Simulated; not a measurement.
# SbEr, PBE: a self-consistent calculation at fixed positions

Program: an electronic-structure code (development build), plane waves with its own PAW datasets. The cell is a known structure type with other elements put in, at an estimated volume. It was generated, and needn't be a real material.

## Input

Lengths are in Å, energies in eV and positions fractional. Keys for the starting density, mixing and convergence are left out.

```yaml
crystal:
  lattice:
    - [0.0, 3.130775, 3.130775]
    - [3.130775, 0.0, 3.130775]
    - [3.130775, 3.130775, 0.0]
  atoms:
    - { symbol: Sb, position: [0.5, 0.5, 0.5] }
    - { symbol: Er, position: [0.0, 0.0, 0.0] }
kpoints:
  mp_grid: { grid: [5, 5, 5], shift: [0.0, 0.0, 0.0] }
magnetization:
  spin_polarized: false
scf:
  occupations: { method: fermi_dirac }
  lower_state_search: "off"
hamiltonian:
  pseudopotentials: { kind: paw }
  xc: pbe
basis:
  ecutwfc: 420
```

## Result

- Free energy: -18572.5080 eV per cell, -9286.2540 eV per atom (its zero depends on the PAW datasets)
- Energy extrapolated to zero smearing: -18572.2270 eV per cell
- Valence electrons: 37
- k-points at the start of the run: 10
- Spin: not polarised

Electrons near each atom are the smooth valence density's integral over a sphere (radii in Å: Sb 1.40, Er 1.40). The spheres may overlap, only waves up to 11 Å⁻¹ are summed, and the values aren't ionic charges.

| Atom | Electrons |
|---|---|
| Sb 1 | 13.24 |
| Er 2 | 19.94 |

Long-wave Fourier components of the smooth valence density, as its integral over the cell times exp(-iG·r), in electrons:

| h k l | d, Å | Re | Im |
|---|---|---|---|
| 1 1 1 | 3.615 | 5.86 | 0.00 |
| 0 0 1 | 3.615 | 5.86 | 0.00 |
| 0 1 0 | 3.615 | 5.86 | 0.00 |
| 1 0 0 | 3.615 | 5.86 | 0.00 |
| 0 1 1 | 3.131 | 24.1 | 0.00 |
| 1 0 1 | 3.131 | 24.1 | 0.00 |
| 1 1 0 | 3.131 | 24.1 | 0.00 |
| 1 1 2 | 2.214 | 18.0 | 0.00 |
| 1 -1 0 | 2.214 | 18.0 | 0.00 |
| 0 1 -1 | 2.214 | 18.0 | 0.00 |
| 1 0 -1 | 2.214 | 18.0 | 0.00 |
| 1 2 1 | 2.214 | 18.0 | 0.00 |
| 2 1 1 | 2.214 | 18.0 | 0.00 |
| 0 2 1 | 1.888 | 4.22 | 0.00 |

This state isn't known to be the ground state.
